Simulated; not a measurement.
# La2Si4Al2, PBE: a self-consistent calculation at fixed positions

Program: an electronic-structure code (development build), plane waves with its own PAW datasets. The cell is strained, with displaced atoms. It was generated, and needn't be a real material.

## Input

Lengths are in Å, energies in eV and positions fractional. Keys for the starting density, mixing and convergence are left out.

```yaml
crystal:
  lattice:
    - [2.028817, 3.577136, -0.006735]
    - [-2.328762, 3.750309, -0.026881]
    - [0.05491, -0.052901, 11.25792]
  atoms:
    - { symbol: La, position: [0.050731, 0.97912, 0.184053] }
    - { symbol: La, position: [0.0208, 0.910067, 0.781936] }
    - { symbol: Si, position: [0.315186, 0.281402, 0.98815] }
    - { symbol: Si, position: [0.620073, 0.696076, 0.021717] }
    - { symbol: Si, position: [0.332104, 0.313503, 0.349481] }
    - { symbol: Si, position: [0.707575, 0.657882, 0.657626] }
    - { symbol: Al, position: [0.361823, 0.288781, 0.584743] }
    - { symbol: Al, position: [0.708022, 0.672762, 0.44904] }
kpoints:
  mp_grid: { grid: [5, 5, 2], shift: [0.0, 0.5, 0.5] }
magnetization:
  spin_polarized: false
scf:
  occupations: { method: fermi_dirac }
  lower_state_search: "off"
hamiltonian:
  pseudopotentials: { kind: paw }
  xc: pbe
basis:
  ecutwfc: 420
```

## Result

- Free energy: -16119.9132 eV per cell, -2014.9892 eV per atom (its zero depends on the PAW datasets)
- Energy extrapolated to zero smearing: -16119.8544 eV per cell
- Valence electrons: 44
- k-points at the start of the run: 25
- Spin: not polarised

Electrons near each atom are the smooth valence density's integral over a sphere (radii in Å: La 1.40, Si 1.40, Al 1.40). The spheres may overlap, only waves up to 11 Å⁻¹ are summed, and the values aren't ionic charges.

| Atom | Electrons |
|---|---|
| La 1 | 8.28 |
| La 2 | 8.37 |
| Si 3 | 3.31 |
| Si 4 | 3.39 |
| Si 5 | 3.30 |
| Si 6 | 3.75 |
| Al 7 | 2.12 |
| Al 8 | 2.09 |

Long-wave Fourier components of the smooth valence density, as the integral over the cell of the density times exp(-iG·r), in electrons:

| h k l | d, Å | Re | Im |
|---|---|---|---|
| 0 0 1 | 11.257 | 4.37 | 1.04 |
| 0 0 2 | 5.629 | -6.81 | -3.54 |
| 0 1 0 | 3.876 | 7.02 | 3.55 |
| 0 0 3 | 3.752 | -2.03 | -3.25 |
| 0 1 -1 | 3.679 | 7.51 | 1.53 |
| 1 1 0 | 3.655 | 4.44 | 0.85 |
| 0 1 1 | 3.650 | 0.04 | 0.31 |
| 1 0 0 | 3.611 | 6.18 | -2.41 |
| 1 1 -1 | 3.485 | 4.91 | -0.38 |
| 1 1 1 | 3.467 | 1.33 | -0.90 |
| 1 0 1 | 3.441 | 0.06 | -0.69 |
| 1 0 -1 | 3.435 | 4.78 | -2.10 |
| 0 1 -2 | 3.211 | -8.35 | -1.01 |
| 0 1 2 | 3.173 | -5.39 | -4.10 |

This state isn't known to be the ground state.
